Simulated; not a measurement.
# SrCu2Sn2, a composed functional: a self-consistent calculation at fixed positions

Program: an electronic-structure code (development build), plane waves with its own PAW datasets. The cell is a known structure type with other elements put in, then strained and with its atoms displaced. It was generated, and needn't be a real material.

## Input

Lengths are in Å, energies in eV and positions fractional. Keys for the starting density, mixing and convergence are left out.

```yaml
crystal:
  lattice:
    - [-0.044988, 4.488208, -0.095451]
    - [4.6588, -0.044988, -0.0746]
    - [2.394922, 2.334227, -5.461992]
  atoms:
    - { symbol: Sr, position: [0.016935, 0.015568, 0.992233] }
    - { symbol: Cu, position: [0.754408, 0.274424, 0.487075] }
    - { symbol: Cu, position: [0.258451, 0.73072, 0.51736] }
    - { symbol: Sn, position: [0.359101, 0.354354, 0.255515] }
    - { symbol: Sn, position: [0.580605, 0.59904, 0.778068] }
kpoints:
  mp_grid: { grid: [3, 3, 2], shift: [0, 0, 0] }
magnetization:
  spin_polarized: false
scf:
  occupations: { method: fermi_dirac }
hamiltonian:
  pseudopotentials: { kind: paw }
  xc:
    exchange: pbe
    correlation: pbe
    exx: { coeff: 0.173, omega: 0.279 }
basis:
  ecutwfc: 420
```

## Result

The hybrid ran on the mesh above. Its free energy and density were then corrected to a 5×4×4 mesh, by adding the change that a PBE run showed between the two meshes.

- Free energy: -28850.2029 eV per cell, -5770.0406 eV per atom (its zero depends on the PAW datasets)
- Valence electrons: 76
- k-points at the start of the run: 10
- Spin: not polarised

Electrons near each atom are the smooth valence density's integral over a sphere (radii in Å: Sr 1.40, Cu 1.40, Sn 1.40). The spheres may overlap, only waves up to 11 Å⁻¹ are summed, and the values aren't ionic charges.

| Atom | Electrons |
|---|---|
| Sr 1 | 8.03 |
| Cu 2 | 18.47 |
| Cu 3 | 18.46 |
| Sn 4 | 12.48 |
| Sn 5 | 12.45 |

Long-wave Fourier components of the smooth valence density, as its integral over the cell times exp(-iG·r), in electrons:

| h k l | d, Å | Re | Im |
|---|---|---|---|
| 0 0 1 | 5.371 | -25.5 | 0.68 |
| 0 1 1 | 4.325 | -7.76 | -1.01 |
| 0 1 0 | 4.222 | -12.9 | -2.73 |
| 1 0 1 | 4.203 | -4.41 | -1.77 |
| 1 0 0 | 4.077 | -9.56 | -3.59 |
| 1 -1 0 | 3.264 | -7.50 | 1.44 |
| 1 1 1 | 3.197 | -8.38 | 5.31 |
| 0 1 2 | 2.885 | 15.6 | -0.68 |
| 1 0 2 | 2.858 | 9.01 | 0.15 |
| 1 1 2 | 2.814 | 32.9 | -2.79 |
| 1 -1 1 | 2.799 | 31.5 | -0.89 |
| 0 1 -1 | 2.794 | 20.2 | 1.82 |
| 1 -1 -1 | 2.780 | 34.4 | -0.22 |
| 1 0 -1 | 2.742 | 10.1 | 1.99 |

This state isn't known to be the ground state.
